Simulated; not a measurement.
# I2Na2O4Cl4, PBE with spin-orbit coupling: a self-consistent calculation at fixed positions

Program: an electronic-structure code (development build), plane waves with its own PAW datasets. The cell is a known structure type with other elements put in, at an estimated volume. It was generated, and needn't be a real material.

## Input

Lengths are in Å, energies in eV and positions fractional. Keys for the starting density, mixing and convergence are left out.

```yaml
crystal:
  lattice:
    - [3.848602, 4.040124, 0.0]
    - [3.848602, -4.040124, 0.0]
    - [0.0, 0.0, -8.165567]
  atoms:
    - { symbol: I, position: [0.53831, 0.46169, 0.75] }
    - { symbol: I, position: [0.46169, 0.53831, 0.25] }
    - { symbol: Na, position: [0.0, 0.0, 0.0] }
    - { symbol: Na, position: [0.0, 0.0, 0.5] }
    - { symbol: O, position: [0.6881, 0.3119, 0.9388] }
    - { symbol: O, position: [0.3119, 0.6881, 0.4388] }
    - { symbol: O, position: [0.3119, 0.6881, 0.0612] }
    - { symbol: O, position: [0.6881, 0.3119, 0.5612] }
    - { symbol: Cl, position: [0.248, 0.1736, 0.75] }
    - { symbol: Cl, position: [0.752, 0.8264, 0.25] }
    - { symbol: Cl, position: [0.1736, 0.248, 0.25] }
    - { symbol: Cl, position: [0.8264, 0.752, 0.75] }
kpoints:
  mp_grid: { grid: [3, 3, 3], shift: [0.0, 0.0, 0.5] }
magnetization:
  noncollinear: true
  spin_orbit: true
scf:
  occupations: { method: gaussian, width: 0.0288 }
hamiltonian:
  pseudopotentials: { kind: paw_fr }
  xc: pbe
basis:
  ecutwfc: 420
```

## Result

- Free energy: -24587.2419 eV per cell, -2048.9368 eV per atom (its zero depends on the PAW datasets)
- Energy extrapolated to zero smearing: -24587.2419 eV per cell
- Valence electrons: 104
- k-points at the start of the run: 8
- Spin: spinor wavefunctions, with every site's spin moment under 0.01 μB

Electrons near each atom are the smooth valence density's integral over a sphere (radii in Å: I 1.40, Na 1.40, O 0.95, Cl 1.28). The spheres may overlap, only waves up to 11 Å⁻¹ are summed, and the values aren't ionic charges.

| Atom | Electrons |
|---|---|
| I 1 | 15.45 |
| I 2 | 15.45 |
| Na 3 | 8.32 |
| Na 4 | 8.32 |
| O 5 | 5.55 |
| O 6 | 5.55 |
| O 7 | 5.55 |
| O 8 | 5.55 |
| Cl 9 | 6.39 |
| Cl 10 | 6.39 |
| Cl 11 | 6.39 |
| Cl 12 | 6.39 |

Long-wave Fourier components of the smooth valence density, as its integral over the cell times exp(-iG·r), in electrons:

| h k l | d, Å | Re | Im |
|---|---|---|---|
| 0 1 0 | 5.573 | -14.3 | 0.00 |
| 1 0 0 | 5.573 | -14.3 | 0.00 |
| 0 1 1 | 4.603 | 12.5 | 0.00 |
| 0 1 -1 | 4.603 | -12.5 | 0.00 |
| 1 0 1 | 4.603 | -12.5 | 0.00 |
| 1 0 -1 | 4.603 | 12.5 | 0.00 |
| 0 0 2 | 4.083 | -13.7 | 0.00 |
| 1 -1 0 | 4.040 | 38.1 | 0.00 |
| 1 1 0 | 3.849 | 41.8 | 0.00 |
| 1 -1 1 | 3.621 | 23.3 | 0.00 |
| 1 -1 -1 | 3.621 | -23.3 | 0.00 |
| 0 1 2 | 3.294 | 25.4 | 0.00 |
| 0 1 -2 | 3.294 | 25.4 | 0.00 |
| 1 0 2 | 3.294 | 25.4 | 0.00 |

This state isn't known to be the ground state.
